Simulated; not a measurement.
# Pr4Zn4Mn4W2Sn2, a composed functional: a self-consistent calculation at fixed positions

Program: an electronic-structure code (development build), plane waves with its own PAW datasets. The cell is a stack of two films. It was generated, and needn't be a real material.

## Input

Lengths are in Å, energies in eV and positions fractional. Keys for the starting density, mixing and convergence are left out.

```yaml
crystal:
  lattice:
    - [4.197165, 0.00174, 0.016489]
    - [-0.00174, -4.183436, 0.0064]
    - [0.082521, -0.032026, 21.031116]
  atoms:
    - { symbol: Pr, position: [0.146828, 0.847836, 0.038968] }
    - { symbol: Pr, position: [0.12482, 0.799295, 0.18477] }
    - { symbol: Pr, position: [0.133435, 0.806575, 0.329572] }
    - { symbol: Pr, position: [0.117425, 0.801082, 0.476983] }
    - { symbol: Zn, position: [0.661394, 0.321558, 0.108667] }
    - { symbol: Zn, position: [0.62619, 0.338032, 0.253428] }
    - { symbol: Zn, position: [0.600692, 0.308587, 0.413417] }
    - { symbol: Zn, position: [0.597192, 0.345294, 0.55388] }
    - { symbol: Mn, position: [0.245335, 0.438631, 0.744846] }
    - { symbol: Mn, position: [0.724365, 0.913016, 0.939177] }
    - { symbol: Mn, position: [0.730509, 0.939707, 0.741372] }
    - { symbol: Mn, position: [0.228491, 0.422836, 0.937135] }
    - { symbol: W, position: [0.277935, 0.944262, 0.647908] }
    - { symbol: W, position: [0.771965, 0.433878, 0.843273] }
    - { symbol: Sn, position: [0.766031, 0.437359, 0.653509] }
    - { symbol: Sn, position: [0.225775, 0.942785, 0.846777] }
kpoints:
  mp_grid: { grid: [4, 4, 1], shift: [0.0, 0.5, 0.5] }
magnetization:
  spin_polarized: false
scf:
  occupations: { method: fermi_dirac }
  lower_state_search: standard
hamiltonian:
  pseudopotentials: { kind: paw }
  xc: { exchange: r2scan, correlation: pbesol }
basis:
  ecutwfc: 500
```

## Result

- Free energy: -89686.8519 eV per cell, -5605.4282 eV per atom (its zero depends on the PAW datasets)
- Energy extrapolated to zero smearing: -89686.0245 eV per cell
- Valence electrons: 216
- k-points at the start of the run: 8
- Spin: not polarised

Electrons near each atom are the smooth valence density's integral over a sphere (radii in Å: Pr 1.40, Zn 1.40, Mn 1.40, W 1.40, Sn 1.40). The spheres may overlap, only waves up to 11 Å⁻¹ are summed, and the values aren't ionic charges.

| Atom | Electrons |
|---|---|
| Pr 1 | 10.51 |
| Pr 2 | 10.45 |
| Pr 3 | 10.40 |
| Pr 4 | 10.38 |
| Zn 5 | 11.10 |
| Zn 6 | 11.12 |
| Zn 7 | 11.12 |
| Zn 8 | 11.42 |
| Mn 9 | 14.28 |
| Mn 10 | 14.27 |
| Mn 11 | 14.30 |
| Mn 12 | 14.30 |
| W 13 | 12.07 |
| W 14 | 12.12 |
| Sn 15 | 12.53 |
| Sn 16 | 12.36 |

Long-wave Fourier components of the smooth valence density, as its integral over the cell times exp(-iG·r), in electrons:

| h k l | d, Å | Re | Im |
|---|---|---|---|
| 0 0 1 | 21.031 | 12.0 | 36.8 |
| 0 0 2 | 10.515 | -13.7 | 8.63 |
| 0 0 3 | 7.010 | 3.39 | 2.82 |
| 0 0 4 | 5.258 | -2.25 | 20.5 |
| 0 0 5 | 4.206 | -12.8 | 2.67 |
| 1 0 0 | 4.197 | -5.38 | 3.22 |
| 0 1 0 | 4.183 | -6.09 | -5.43 |
| 1 0 1 | 4.122 | 11.5 | -4.62 |
| 1 0 -1 | 4.110 | 10.4 | -5.27 |
| 0 1 1 | 4.105 | 7.51 | 9.27 |
| 0 1 -1 | 4.101 | 5.56 | 6.30 |
| 1 0 2 | 3.909 | 6.19 | 3.30 |
| 0 1 2 | 3.891 | -3.11 | 4.26 |
| 1 0 -2 | 3.888 | -8.42 | -8.22 |

This state isn't known to be the ground state.
